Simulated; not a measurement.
# Li2AgSn, a composed functional: a self-consistent calculation at fixed positions

Program: an electronic-structure code (development build), plane waves with its own PAW datasets. The cell matches entry 1509448 of the Crystallography Open Database, at 0.985 times its volume per atom.

## Input

Lengths are in Å, energies in eV and positions fractional. Keys for the starting density, mixing and convergence are left out.

```yaml
crystal:
  lattice:
    - [0.0, 3.259718, 3.259718]
    - [3.259718, 0.0, 3.259718]
    - [3.259718, 3.259718, 0.0]
  atoms:
    - { symbol: Li, position: [0.5, 0.5, 0.5] }
    - { symbol: Ag, position: [0.75, 0.75, 0.75] }
    - { symbol: Li, position: [0.25, 0.25, 0.25] }
    - { symbol: Sn, position: [0.0, 0.0, 0.0] }
kpoints:
  mp_grid: { grid: [5, 5, 5], shift: [0.0, 0.0, 0.0] }
magnetization:
  spin_polarized: false
scf:
  occupations: { method: fermi_dirac }
  lower_state_search: "off"
hamiltonian:
  pseudopotentials: { kind: paw }
  xc: { exchange: rpbe, correlation: lyp }
basis:
  ecutwfc: 420
```

## Result

- Free energy: -14036.6490 eV per cell, -3509.1622 eV per atom (its zero depends on the PAW datasets)
- Energy extrapolated to zero smearing: -14036.6305 eV per cell
- Valence electrons: 39
- k-points at the start of the run: 10
- Spin: not polarised

Electrons near each atom are the smooth valence density's integral over a sphere (radii in Å: Li 1.40, Ag 1.40, Sn 1.40). The spheres may overlap, only waves up to 11 Å⁻¹ are summed, and the values aren't ionic charges.

| Atom | Electrons |
|---|---|
| Li 1 | 2.66 |
| Ag 2 | 18.17 |
| Li 3 | 2.73 |
| Sn 4 | 12.37 |

Long-wave Fourier components of the smooth valence density, as its integral over the cell times exp(-iG·r), in electrons:

| h k l | d, Å | Re | Im |
|---|---|---|---|
| 0 1 0 | 3.764 | 7.62 | 12.4 |
| 1 0 0 | 3.764 | 7.62 | 12.4 |
| 0 0 1 | 3.764 | 7.62 | 12.4 |
| 1 1 1 | 3.764 | 7.62 | -12.4 |
| 1 1 0 | 3.260 | -4.62 | 0.00 |
| 0 1 1 | 3.260 | -4.62 | 0.00 |
| 1 0 1 | 3.260 | -4.62 | 0.00 |
| 1 2 1 | 2.305 | 19.3 | 0.00 |
| 1 -1 0 | 2.305 | 19.3 | 0.00 |
| 2 1 1 | 2.305 | 19.3 | 0.00 |
| 0 1 -1 | 2.305 | 19.3 | 0.00 |
| 1 0 -1 | 2.305 | 19.3 | 0.00 |
| 1 1 2 | 2.305 | 19.3 | 0.00 |
| 0 2 1 | 1.966 | 3.58 | -6.64 |

This state isn't known to be the ground state.
